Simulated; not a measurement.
# O6H6Y2, r2SCAN: a self-consistent calculation at fixed positions

Program: an electronic-structure code (development build), plane waves with its own PAW datasets. The cell comes from a database entry, at a slightly scaled volume.

## Input

Lengths are in Å, energies in eV and positions fractional. Keys for the starting density, mixing and convergence are left out.

```yaml
crystal:
  lattice:
    - [6.222244, 0.0, 0.0]
    - [-3.111122, 5.388627, 0.0]
    - [0.0, 0.0, 3.522063]
  atoms:
    - { symbol: O, position: [0.3958, 0.3116, 0.25] }
    - { symbol: O, position: [0.0842, 0.3958, 0.75] }
    - { symbol: O, position: [0.6884, 0.0842, 0.25] }
    - { symbol: O, position: [0.6042, 0.6884, 0.75] }
    - { symbol: O, position: [0.9158, 0.6042, 0.25] }
    - { symbol: O, position: [0.3116, 0.9158, 0.75] }
    - { symbol: H, position: [0.258456, 0.143656, 0.25] }
    - { symbol: H, position: [0.1148, 0.258456, 0.75] }
    - { symbol: H, position: [0.856344, 0.1148, 0.25] }
    - { symbol: H, position: [0.741544, 0.856344, 0.75] }
    - { symbol: H, position: [0.8852, 0.741544, 0.25] }
    - { symbol: H, position: [0.143656, 0.8852, 0.75] }
    - { symbol: "Y", position: [0.33333, 0.66667, 0.25] }
    - { symbol: "Y", position: [0.66666, 0.33333, 0.75] }
kpoints:
  mp_grid: { grid: [4, 4, 5], shift: [0.0, 0.0, 0.0] }
magnetization:
  spin_polarized: false
scf:
  occupations: { method: fermi_dirac }
  lower_state_search: "off"
hamiltonian:
  pseudopotentials: { kind: paw }
  xc: r2scan
basis:
  ecutwfc: 500
```

## Result

- Free energy: -11240.4172 eV per cell, -802.8869 eV per atom (its zero depends on the PAW datasets)
- Energy extrapolated to zero smearing: -11240.4172 eV per cell
- Valence electrons: 64
- k-points at the start of the run: 12
- Spin: not polarised

Electrons near each atom are the smooth valence density's integral over a sphere (radii in Å: O 0.95, H 0.66, Y 1.40). The spheres may overlap, only waves up to 11 Å⁻¹ are summed, and the values aren't ionic charges.

| Atom | Electrons |
|---|---|
| O 1 | 5.91 |
| O 2 | 5.91 |
| O 3 | 5.91 |
| O 4 | 5.91 |
| O 5 | 5.91 |
| O 6 | 5.91 |
| H 7 | 1.08 |
| H 8 | 1.08 |
| H 9 | 1.08 |
| H 10 | 1.08 |
| H 11 | 1.08 |
| H 12 | 1.08 |
| Y 13 | 8.84 |
| Y 14 | 8.84 |

Long-wave Fourier components of the smooth valence density, as its integral over the cell times exp(-iG·r), in electrons:

| h k l | d, Å | Re | Im |
|---|---|---|---|
| 0 1 0 | 5.389 | -9.82 | 0.00 |
| 1 0 0 | 5.389 | -9.82 | 0.00 |
| 1 -1 0 | 5.389 | -9.82 | 0.00 |
| 2 -1 0 | 3.111 | -0.20 | 0.00 |
| 1 1 0 | 3.111 | -0.20 | 0.00 |
| 1 -2 0 | 3.111 | -0.20 | 0.00 |
| 0 1 1 | 2.948 | 1.03 | 0.00 |
| 0 1 -1 | 2.948 | -1.03 | 0.00 |
| 1 0 1 | 2.948 | -1.03 | 0.00 |
| 1 0 -1 | 2.948 | 1.03 | 0.00 |
| 1 -1 1 | 2.948 | 1.03 | 0.00 |
| 1 -1 -1 | 2.948 | -1.03 | 0.00 |
| 0 2 0 | 2.694 | -5.59 | 0.00 |
| 2 0 0 | 2.694 | -5.59 | 0.00 |

This state isn't known to be the ground state.
